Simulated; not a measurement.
# NS2Cl6Sb, r2SCAN: a self-consistent calculation at fixed positions

Program: an electronic-structure code (development build), plane waves with its own PAW datasets. The cell is a slab in vacuum. It was generated, and needn't be a real material.

## Input

Lengths are in Å, energies in eV and positions fractional. Keys for the starting density, mixing and convergence are left out.

```yaml
crystal:
  lattice:
    - [7.216315, 0.0, 0.0]
    - [-2.664461, 11.457542, 0.0]
    - [0.0, 0.0, 19.67071298]
  atoms:
    - { symbol: "N", position: [0.704002, 0.219715, 0.5072796] }
    - { symbol: S, position: [0.818482, 0.240848, 0.56238471] }
    - { symbol: S, position: [0.571746, 0.217427, 0.45812883] }
    - { symbol: Cl, position: [0.209627, 0.969278, 0.51692448] }
    - { symbol: Cl, position: [0.17891, 0.480722, 0.49834712] }
    - { symbol: Sb, position: [0.023454, 0.943864, 0.43211449] }
    - { symbol: Cl, position: [0.010286, 0.750327, 0.44661651] }
    - { symbol: Cl, position: [0.752661, 0.942205, 0.49523923] }
    - { symbol: Cl, position: [0.637404, 0.50675, 0.52153687] }
    - { symbol: Cl, position: [0.400011, 0.706736, 0.56788552] }
kpoints:
  mp_grid: { grid: [3, 2, 1], shift: [0.0, 0.5, 0.0] }
magnetization:
  spin_polarized: false
scf:
  occupations: { method: fermi_dirac, width: 0.0108 }
  lower_state_search: "off"
hamiltonian:
  pseudopotentials: { kind: paw }
  xc: r2scan
efield:
  axis: 3
  dipole_correction: true
basis:
  ecutwfc: 500
```

## Result

- Free energy: -15193.0455 eV per cell, -1519.3045 eV per atom (its zero depends on the PAW datasets)
- Energy extrapolated to zero smearing: -15193.0384 eV per cell
- Valence electrons: 74
- k-points at the start of the run: 3
- Spin: not polarised

Electrons near each atom are the smooth valence density's integral over a sphere (radii in Å: N 1.02, S 1.32, Cl 1.28, Sb 1.40). The spheres may overlap, only waves up to 11 Å⁻¹ are summed, and the values aren't ionic charges.

| Atom | Electrons |
|---|---|
| N 1 | 6.00 |
| S 2 | 6.40 |
| S 3 | 6.42 |
| Cl 4 | 6.39 |
| Cl 5 | 5.93 |
| Sb 6 | 13.38 |
| Cl 7 | 6.25 |
| Cl 8 | 6.25 |
| Cl 9 | 5.94 |
| Cl 10 | 5.91 |

Long-wave Fourier components of the smooth valence density, as its integral over the cell times exp(-iG·r), in electrons:

| h k l | d, Å | Re | Im |
|---|---|---|---|
| 0 0 1 | 19.671 | -69.7 | -3.08 |
| 0 1 0 | 11.457 | 12.9 | 5.90 |
| 0 1 1 | 9.900 | -9.51 | -11.6 |
| 0 1 -1 | 9.900 | -14.0 | 1.61 |
| 0 0 2 | 9.835 | 58.1 | 5.41 |
| 0 1 2 | 7.463 | 4.51 | 14.0 |
| 0 1 -2 | 7.463 | 12.6 | -9.02 |
| 1 0 0 | 7.029 | 10.7 | 4.37 |
| 1 -1 0 | 6.707 | 2.05 | -7.66 |
| 1 0 1 | 6.619 | -10.1 | -12.4 |
| 1 0 -1 | 6.619 | -8.91 | 3.53 |
| 0 0 3 | 6.557 | -42.1 | -6.48 |
| 1 -1 1 | 6.348 | -8.77 | 1.31 |
| 1 -1 -1 | 6.348 | 5.54 | 13.0 |

This state isn't known to be the ground state.
